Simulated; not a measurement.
# Cu2ZnSnS4, r2SCAN: a self-consistent calculation at fixed positions

Program: an electronic-structure code (development build), plane waves with its own PAW datasets. The cell is strained, with displaced atoms. It was generated, and needn't be a real material.

## Input

Lengths are in Å, energies in eV and positions fractional. Keys for the starting density, mixing and convergence are left out.

```yaml
crystal:
  lattice:
    - [-0.020538, 5.374684, 0.117462]
    - [5.368241, -0.020538, 0.151534]
    - [2.52258, 2.559814, -5.405797]
  atoms:
    - { symbol: Cu, position: [0.983841, 0.008503, 0.012349] }
    - { symbol: Cu, position: [0.757198, 0.26502, 0.485005] }
    - { symbol: Zn, position: [0.276801, 0.758513, 0.497193] }
    - { symbol: Sn, position: [0.507333, 0.490698, 0.013607] }
    - { symbol: S, position: [0.351061, 0.869144, 0.736357] }
    - { symbol: S, position: [0.151339, 0.102211, 0.258994] }
    - { symbol: S, position: [0.869182, 0.389349, 0.745167] }
    - { symbol: S, position: [0.612921, 0.613793, 0.294277] }
kpoints:
  mp_grid: { grid: [4, 4, 3], shift: [0.5, 0.0, 0.5] }
magnetization:
  spin_polarized: false
scf:
  occupations: { method: fermi_dirac }
  lower_state_search: "off"
hamiltonian:
  pseudopotentials: { kind: paw }
  xc: r2scan
basis:
  ecutwfc: 500
```

## Result

- Free energy: -26253.2797 eV per cell, -3281.6600 eV per atom (its zero depends on the PAW datasets)
- Energy extrapolated to zero smearing: -26253.2793 eV per cell
- Valence electrons: 88
- k-points at the start of the run: 24
- Spin: not polarised

Electrons near each atom are the smooth valence density's integral over a sphere (radii in Å: Cu 1.40, Zn 1.40, Sn 1.40, S 1.32). The spheres may overlap, only waves up to 11 Å⁻¹ are summed, and the values aren't ionic charges.

| Atom | Electrons |
|---|---|
| Cu 1 | 18.49 |
| Cu 2 | 18.66 |
| Zn 3 | 12.01 |
| Sn 4 | 12.40 |
| S 5 | 5.56 |
| S 6 | 5.51 |
| S 7 | 5.50 |
| S 8 | 5.62 |

Long-wave Fourier components of the smooth valence density, as its integral over the cell times exp(-iG·r), in electrons:

| h k l | d, Å | Re | Im |
|---|---|---|---|
| 0 0 1 | 5.530 | -1.21 | -3.92 |
| 0 1 0 | 4.934 | 4.87 | -7.63 |
| 1 0 0 | 4.916 | 4.67 | 8.08 |
| 1 0 1 | 4.751 | 9.00 | -4.40 |
| 0 1 1 | 4.723 | 5.94 | 3.33 |
| 1 -1 0 | 3.813 | -0.14 | -0.22 |
| 1 1 1 | 3.777 | 0.23 | 3.12 |
| 1 1 0 | 3.225 | 47.7 | -15.0 |
| 1 -1 1 | 3.152 | 45.7 | -10.2 |
| 1 -1 -1 | 3.126 | 45.7 | 12.6 |
| 0 1 -1 | 3.120 | 9.36 | 5.11 |
| 1 0 -1 | 3.103 | 6.81 | -4.85 |
| 1 1 2 | 3.022 | 46.0 | 6.55 |
| 1 0 2 | 2.980 | 2.58 | 7.18 |

This state isn't known to be the ground state.
